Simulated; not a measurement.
# F5Be2CsLi4Ag2Al2, PBE: a self-consistent calculation at fixed positions

Program: an electronic-structure code (development build), plane waves with its own PAW datasets. The cell is a stack of two films. It was generated, and needn't be a real material.

## Input

Lengths are in Å, energies in eV and positions fractional. Keys for the starting density, mixing and convergence are left out.

```yaml
crystal:
  lattice:
    - [4.655009, 0.008414, -0.015901]
    - [-2.280276, 4.011565, 0.025436]
    - [-0.047384, 0.060577, 13.929556]
  atoms:
    - { symbol: F, position: [0.766636, 0.452251, 0.230541] }
    - { symbol: F, position: [0.143273, 0.715121, 0.375659] }
    - { symbol: Be, position: [0.444643, 0.826994, 0.41585] }
    - { symbol: F, position: [0.424114, 0.814234, 0.062122] }
    - { symbol: F, position: [0.746614, 0.194598, 0.390193] }
    - { symbol: Be, position: [0.844518, 0.518599, 0.35222] }
    - { symbol: F, position: [0.59679, 0.559924, 0.395456] }
    - { symbol: Cs, position: [0.123575, 0.122419, 0.136915] }
    - { symbol: Li, position: [0.021694, 0.481052, 0.57604] }
    - { symbol: Li, position: [0.34495, 0.126934, 0.814664] }
    - { symbol: Ag, position: [0.373353, 0.16975, 0.642964] }
    - { symbol: Ag, position: [0.653389, 0.792907, 0.89774] }
    - { symbol: Al, position: [0.671195, 0.797813, 0.693074] }
    - { symbol: Al, position: [0.028801, 0.503708, 0.954854] }
    - { symbol: Li, position: [0.672915, 0.799769, 0.515228] }
    - { symbol: Li, position: [0.031529, 0.471056, 0.760003] }
kpoints:
  mp_grid: { grid: [5, 5, 2], shift: [0.0, 0.0, 0.5] }
magnetization:
  spin_polarized: false
scf:
  occupations: { method: fermi_dirac }
  lower_state_search: "off"
hamiltonian:
  pseudopotentials: { kind: paw }
  xc: pbe
basis:
  ecutwfc: 420
```

## Result

- Free energy: -26977.6680 eV per cell, -1686.1043 eV per atom (its zero depends on the PAW datasets)
- Energy extrapolated to zero smearing: -26977.6103 eV per cell
- Valence electrons: 104
- k-points at the start of the run: 25
- Spin: not polarised

Electrons near each atom are the smooth valence density's integral over a sphere (radii in Å: F 0.96, Be 1.31, Cs 1.40, Li 1.40, Ag 1.40, Al 1.40). The spheres may overlap, only waves up to 11 Å⁻¹ are summed, and the values aren't ionic charges.

| Atom | Electrons |
|---|---|
| F 1 | 6.71 |
| F 2 | 7.00 |
| Be 3 | 5.10 |
| F 4 | 6.66 |
| F 5 | 6.87 |
| Be 6 | 8.80 |
| F 7 | 6.86 |
| Cs 8 | 6.72 |
| Li 9 | 2.67 |
| Li 10 | 2.78 |
| Ag 11 | 18.10 |
| Ag 12 | 18.04 |
| Al 13 | 1.97 |
| Al 14 | 1.81 |
| Li 15 | 3.20 |
| Li 16 | 2.71 |

Long-wave Fourier components of the smooth valence density, as its integral over the cell times exp(-iG·r), in electrons:

| h k l | d, Å | Re | Im |
|---|---|---|---|
| 0 0 1 | 13.929 | -4.77 | 4.45 |
| 0 0 2 | 6.965 | 1.35 | 7.83 |
| 0 0 3 | 4.643 | 12.1 | 1.98 |
| 1 0 0 | 4.051 | -19.8 | 7.03 |
| 0 1 0 | 4.016 | 2.88 | 6.18 |
| 1 -1 0 | 4.003 | 2.53 | -5.18 |
| 1 0 -1 | 3.892 | -9.15 | 17.4 |
| 1 0 1 | 3.888 | 6.50 | -6.64 |
| 0 1 1 | 3.867 | 9.34 | 29.5 |
| 1 -1 -1 | 3.858 | 8.60 | 6.94 |
| 0 1 -1 | 3.849 | 4.34 | 4.94 |
| 1 -1 1 | 3.837 | 5.04 | 31.4 |
| 1 0 -2 | 3.504 | 20.1 | 2.11 |
| 1 0 2 | 3.499 | -33.3 | 2.24 |

This state isn't known to be the ground state.
